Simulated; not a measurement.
# Ba2O6NaOs, r2SCAN: a self-consistent calculation at fixed positions

Program: an electronic-structure code (development build), plane waves with its own PAW datasets. The cell matches entry 1535159 of the Crystallography Open Database, at 1.048 times its volume per atom.

## Input

Lengths are in Å, energies in eV and positions fractional. Keys for the starting density, mixing and convergence are left out.

```yaml
crystal:
  lattice:
    - [0.0, 4.208618, 4.208618]
    - [4.208618, 0.0, 4.208618]
    - [4.208618, 4.208618, 0.0]
  atoms:
    - { symbol: Ba, position: [0.25, 0.25, 0.25] }
    - { symbol: Ba, position: [0.75, 0.75, 0.75] }
    - { symbol: O, position: [0.7744, 0.2256, 0.2256] }
    - { symbol: O, position: [0.2256, 0.7744, 0.2256] }
    - { symbol: O, position: [0.2256, 0.7744, 0.7744] }
    - { symbol: O, position: [0.7744, 0.2256, 0.7744] }
    - { symbol: O, position: [0.2256, 0.2256, 0.7744] }
    - { symbol: O, position: [0.7744, 0.7744, 0.2256] }
    - { symbol: Na, position: [0.5, 0.5, 0.5] }
    - { symbol: Os, position: [0.0, 0.0, 0.0] }
kpoints:
  mp_grid: { grid: [4, 4, 4], shift: [0.0, 0.0, 0.0] }
magnetization:
  spin_polarized: false
scf:
  occupations: { method: gaussian, width: 0.0646 }
  lower_state_search: "off"
hamiltonian:
  pseudopotentials: { kind: paw }
  xc: r2scan
basis:
  ecutwfc: 500
```

## Result

- Free energy: -28232.9894 eV per cell, -2823.2989 eV per atom (its zero depends on the PAW datasets)
- Energy extrapolated to zero smearing: -28232.9866 eV per cell
- Valence electrons: 81
- k-points at the start of the run: 8
- Spin: not polarised

Electrons near each atom are the smooth valence density's integral over a sphere (radii in Å: Ba 1.40, O 0.95, Na 1.40, Os 1.40). The spheres may overlap, only waves up to 11 Å⁻¹ are summed, and the values aren't ionic charges.

| Atom | Electrons |
|---|---|
| Ba 1 | 7.31 |
| Ba 2 | 7.31 |
| O 3 | 5.70 |
| O 4 | 5.70 |
| O 5 | 5.70 |
| O 6 | 5.70 |
| O 7 | 5.70 |
| O 8 | 5.70 |
| Na 9 | 8.54 |
| Os 10 | 15.97 |

Long-wave Fourier components of the smooth valence density, as its integral over the cell times exp(-iG·r), in electrons:

| h k l | d, Å | Re | Im |
|---|---|---|---|
| 0 0 1 | 4.860 | 9.46 | 0.00 |
| 0 1 0 | 4.860 | 9.46 | 0.00 |
| 1 0 0 | 4.860 | 9.46 | 0.00 |
| 1 1 1 | 4.860 | 9.46 | 0.00 |
| 0 1 1 | 4.209 | 19.0 | 0.00 |
| 1 0 1 | 4.209 | 19.0 | 0.00 |
| 1 1 0 | 4.209 | 19.0 | 0.00 |
| 0 1 -1 | 2.976 | 13.9 | 0.00 |
| 1 0 -1 | 2.976 | 13.9 | 0.00 |
| 1 1 2 | 2.976 | 13.9 | 0.00 |
| 1 2 1 | 2.976 | 13.9 | 0.00 |
| 1 -1 0 | 2.976 | 13.9 | 0.00 |
| 2 1 1 | 2.976 | 13.9 | 0.00 |
| 0 1 2 | 2.538 | -0.04 | 0.00 |

This state isn't known to be the ground state.
